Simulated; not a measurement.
# Ru2CdSr2, a composed functional: a self-consistent calculation at fixed positions

Program: an electronic-structure code (development build), plane waves with its own PAW datasets. The cell is a known structure type with other elements put in, at an estimated volume. It was generated, and needn't be a real material.

## Input

Lengths are in Å, energies in eV and positions fractional. Keys for the starting density, mixing and convergence are left out.

```yaml
crystal:
  lattice:
    - [-2.282037, 2.970461, 4.598207]
    - [4.564073, 0.0, 0.0]
    - [2.282037, 2.970461, -4.598207]
  atoms:
    - { symbol: Ru, position: [0.73034, 0.5, 0.73034] }
    - { symbol: Ru, position: [0.26966, 0.5, 0.26966] }
    - { symbol: Cd, position: [0.0, 0.0, 0.0] }
    - { symbol: Sr, position: [0.69995, 0.19995, 0.30005] }
    - { symbol: Sr, position: [0.30005, 0.80005, 0.69995] }
kpoints:
  mp_grid: { grid: [4, 5, 4], shift: [0.5, 0.0, 0.5] }
magnetization:
  spin_polarized: false
scf:
  occupations: { method: fermi_dirac }
  lower_state_search: "off"
hamiltonian:
  pseudopotentials: { kind: paw }
  xc: { exchange: { rpbe: 0.67, b88: 0.33 }, correlation: pbesol }
basis:
  ecutwfc: 420
```

## Result

- Free energy: -27189.4163 eV per cell, -5437.8833 eV per atom (its zero depends on the PAW datasets)
- Energy extrapolated to zero smearing: -27189.3425 eV per cell
- Valence electrons: 72
- k-points at the start of the run: 26
- Spin: not polarised

Electrons near each atom are the smooth valence density's integral over a sphere (radii in Å: Ru 1.40, Cd 1.40, Sr 1.40). The spheres may overlap, only waves up to 11 Å⁻¹ are summed, and the values aren't ionic charges.

| Atom | Electrons |
|---|---|
| Ru 1 | 14.98 |
| Ru 2 | 14.98 |
| Cd 3 | 18.89 |
| Sr 4 | 8.11 |
| Sr 5 | 8.11 |

Long-wave Fourier components of the smooth valence density, as its integral over the cell times exp(-iG·r), in electrons:

| h k l | d, Å | Re | Im |
|---|---|---|---|
| 0 0 1 | 4.990 | 9.34 | 0.00 |
| 1 0 0 | 4.990 | 9.34 | 0.00 |
| 1 0 -1 | 4.598 | 31.3 | 0.00 |
| 1 -1 -1 | 4.088 | -4.46 | 0.00 |
| 0 1 0 | 4.088 | -4.45 | 0.00 |
| 0 1 1 | 3.619 | 6.51 | 0.00 |
| 1 -1 0 | 3.619 | 6.51 | 0.00 |
| 1 0 1 | 2.970 | 3.80 | 0.00 |
| 1 -1 -2 | 2.844 | 22.3 | 0.00 |
| 0 1 -1 | 2.844 | 22.3 | 0.00 |
| 1 1 0 | 2.844 | 22.3 | 0.00 |
| 2 -1 -1 | 2.844 | 22.3 | 0.00 |
| 1 0 -2 | 2.724 | 17.0 | 0.00 |
| 2 0 -1 | 2.724 | 17.0 | 0.00 |

This state isn't known to be the ground state.
